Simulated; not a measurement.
# NaF, r2SCAN: a self-consistent calculation at fixed positions

Program: an electronic-structure code (development build), plane waves with its own PAW datasets. The cell matches entry 9007459 of the Crystallography Open Database, at 1.041 times its volume per atom.

## Input

Lengths are in Å, energies in eV and positions fractional. Keys for the starting density, mixing and convergence are left out.

```yaml
crystal:
  lattice:
    - [0.0, 2.35468706, 2.35468706]
    - [2.35468706, 0.0, 2.35468706]
    - [2.35468706, 2.35468706, 0.0]
  atoms:
    - { symbol: Na, position: [0.0, 0.0, 0.0] }
    - { symbol: F, position: [0.5, 0.5, 0.5] }
kpoints:
  mp_grid: { grid: [7, 7, 7], shift: [0.0, 0.0, 0.0] }
magnetization:
  spin_polarized: false
scf:
  occupations: { method: fermi_dirac, width: 0.0637 }
  lower_state_search: "off"
hamiltonian:
  pseudopotentials: { kind: paw }
  xc: r2scan
basis:
  ecutwfc: 500
```

## Result

- Free energy: -2301.3517 eV per cell, -1150.6758 eV per atom (its zero depends on the PAW datasets)
- Energy extrapolated to zero smearing: -2301.3517 eV per cell
- Valence electrons: 16
- k-points at the start of the run: 20
- Spin: not polarised

Electrons near each atom are the smooth valence density's integral over a sphere (radii in Å: Na 1.40, F 0.96). The spheres may overlap, only waves up to 11 Å⁻¹ are summed, and the values aren't ionic charges.

| Atom | Electrons |
|---|---|
| Na 1 | 8.37 |
| F 2 | 6.74 |

Long-wave Fourier components of the smooth valence density, as its integral over the cell times exp(-iG·r), in electrons:

| h k l | d, Å | Re | Im |
|---|---|---|---|
| 0 0 1 | 2.719 | 1.14 | 0.00 |
| 0 1 0 | 2.719 | 1.14 | 0.00 |
| 1 0 0 | 2.719 | 1.14 | 0.00 |
| 1 1 1 | 2.719 | 1.14 | 0.00 |
| 0 1 1 | 2.355 | 10.7 | 0.00 |
| 1 0 1 | 2.355 | 10.7 | 0.00 |
| 1 1 0 | 2.355 | 10.7 | 0.00 |
| 0 1 -1 | 1.665 | 7.65 | 0.00 |
| 1 0 -1 | 1.665 | 7.65 | 0.00 |
| 1 1 2 | 1.665 | 7.65 | 0.00 |
| 1 2 1 | 1.665 | 7.65 | 0.00 |
| 1 -1 0 | 1.665 | 7.65 | 0.00 |
| 2 1 1 | 1.665 | 7.65 | 0.00 |
| 0 1 2 | 1.420 | 1.34 | 0.00 |

This state isn't known to be the ground state.
